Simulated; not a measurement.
# TiCs2Cl6, a composed functional: a self-consistent calculation at fixed positions

Program: an electronic-structure code (development build), plane waves with its own PAW datasets. The cell matches entry 1010194 of the Crystallography Open Database, at 1.038 times its volume per atom.

## Input

Lengths are in Å, energies in eV and positions fractional. Keys for the starting density, mixing and convergence are left out.

```yaml
crystal:
  lattice:
    - [0.0, 5.173142, 5.173142]
    - [5.173142, 0.0, 5.173142]
    - [5.173142, 5.173142, 0.0]
  atoms:
    - { symbol: Ti, position: [0.0, 0.0, 0.0] }
    - { symbol: Cs, position: [0.25, 0.25, 0.25] }
    - { symbol: Cs, position: [0.75, 0.75, 0.75] }
    - { symbol: Cl, position: [0.77, 0.23, 0.23] }
    - { symbol: Cl, position: [0.23, 0.77, 0.23] }
    - { symbol: Cl, position: [0.23, 0.77, 0.77] }
    - { symbol: Cl, position: [0.77, 0.23, 0.77] }
    - { symbol: Cl, position: [0.23, 0.23, 0.77] }
    - { symbol: Cl, position: [0.77, 0.77, 0.23] }
kpoints:
  mp_grid: { grid: [2, 2, 2], shift: [0, 0, 0] }
magnetization:
  spin_polarized: false
scf:
  occupations: { method: fermi_dirac }
hamiltonian:
  pseudopotentials: { kind: paw }
  xc: { exchange: pbesol, correlation: pbesol, exx: { coeff: 0.112 } }
basis:
  ecutwfc: 420
```

## Result

The hybrid ran on the mesh above. Its free energy and density were then corrected to a 3×3×3 mesh, by adding the change that a PBEsol run showed between the two meshes.

- Free energy: -20072.2379 eV per cell, -2230.2487 eV per atom (its zero depends on the PAW datasets)
- Valence electrons: 72
- k-points at the start of the run: 3
- Spin: not polarised

Electrons near each atom are the smooth valence density's integral over a sphere (radii in Å: Ti 1.40, Cs 1.40, Cl 1.28). The spheres may overlap, only waves up to 11 Å⁻¹ are summed, and the values aren't ionic charges.

| Atom | Electrons |
|---|---|
| Ti 1 | 10.90 |
| Cs 2 | 6.68 |
| Cs 3 | 6.68 |
| Cl 4 | 6.21 |
| Cl 5 | 6.21 |
| Cl 6 | 6.21 |
| Cl 7 | 6.21 |
| Cl 8 | 6.21 |
| Cl 9 | 6.21 |

Long-wave Fourier components of the smooth valence density, as its integral over the cell times exp(-iG·r), in electrons:

| h k l | d, Å | Re | Im |
|---|---|---|---|
| 0 1 0 | 5.973 | 14.6 | 0.00 |
| 1 0 0 | 5.973 | 14.6 | 0.00 |
| 1 1 1 | 5.973 | 14.6 | 0.00 |
| 0 0 1 | 5.973 | 14.6 | 0.00 |
| 0 1 1 | 5.173 | 9.29 | 0.00 |
| 1 0 1 | 5.173 | 9.29 | 0.00 |
| 1 1 0 | 5.173 | 9.29 | 0.00 |
| 1 1 2 | 3.658 | 8.12 | 0.00 |
| 1 2 1 | 3.658 | 8.12 | 0.00 |
| 1 -1 0 | 3.658 | 8.12 | 0.00 |
| 2 1 1 | 3.658 | 8.12 | 0.00 |
| 0 1 -1 | 3.658 | 8.12 | 0.00 |
| 1 0 -1 | 3.658 | 8.12 | 0.00 |
| 0 2 1 | 3.119 | 6.37 | 0.00 |

This state isn't known to be the ground state.
